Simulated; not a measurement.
# SnLi2, r2SCAN: a self-consistent calculation at fixed positions

Program: an electronic-structure code (development build), plane waves with its own PAW datasets. The system is an isolated atom, molecule or cluster in a periodic box.

## Input

Lengths are in Å, energies in eV and positions fractional. Keys for the starting density, mixing and convergence are left out.

```yaml
crystal:
  lattice:
    - [11.636048, 0.0, 0.0]
    - [0.0, 12.340095, 0.0]
    - [0.0, 0.0, 11.348189]
  atoms:
    - { symbol: Sn, position: [0.500470086, 0.556681138, 0.400575011] }
    - { symbol: Li, position: [0.390665349, 0.631623511, 0.599424989] }
    - { symbol: Li, position: [0.609334651, 0.368376489, 0.450456135] }
kpoints:
  mp_grid: { grid: [1, 1, 1], shift: [0.0, 0.0, 0.0] }
magnetization:
  spin_polarized: false
scf:
  occupations: { method: gaussian, width: 0.0937 }
  lower_state_search: "off"
hamiltonian:
  pseudopotentials: { kind: paw }
  xc: r2scan
basis:
  ecutwfc: 500
```

## Result

- Free energy: -6444.9895 eV per cell, -2148.3298 eV per atom (its zero depends on the PAW datasets)
- Energy extrapolated to zero smearing: -6444.9841 eV per cell
- Valence electrons: 20
- k-points at the start of the run: 1
- Spin: not polarised

Electrons near each atom are the smooth valence density's integral over a sphere (radii in Å: Sn 1.40, Li 1.40). The spheres may overlap, only waves up to 11 Å⁻¹ are summed, and the values aren't ionic charges.

| Atom | Electrons |
|---|---|
| Sn 1 | 12.10 |
| Li 2 | 2.34 |
| Li 3 | 2.36 |

Long-wave Fourier components of the smooth valence density, as its integral over the cell times exp(-iG·r), in electrons:

| h k l | d, Å | Re | Im |
|---|---|---|---|
| 0 1 0 | 12.340 | -16.7 | 4.82 |
| 1 0 0 | 11.636 | -18.0 | 0.04 |
| 0 0 1 | 11.348 | -15.7 | -7.31 |
| 1 1 0 | 8.466 | 17.4 | -4.72 |
| 1 -1 0 | 8.466 | 13.0 | 4.47 |
| 0 1 1 | 8.353 | 14.3 | 3.19 |
| 0 1 -1 | 8.353 | 11.8 | -10.2 |
| 1 0 1 | 8.124 | 15.5 | 6.97 |
| 1 0 -1 | 8.124 | 12.8 | -7.24 |
| 1 1 1 | 6.786 | -16.3 | -2.75 |
| 1 1 -1 | 6.786 | -11.4 | 9.81 |
| 1 -1 1 | 6.786 | -9.49 | -9.88 |
| 1 -1 -1 | 6.786 | -10.5 | 3.46 |
| 0 2 0 | 6.170 | 9.15 | -7.83 |

This state isn't known to be the ground state.
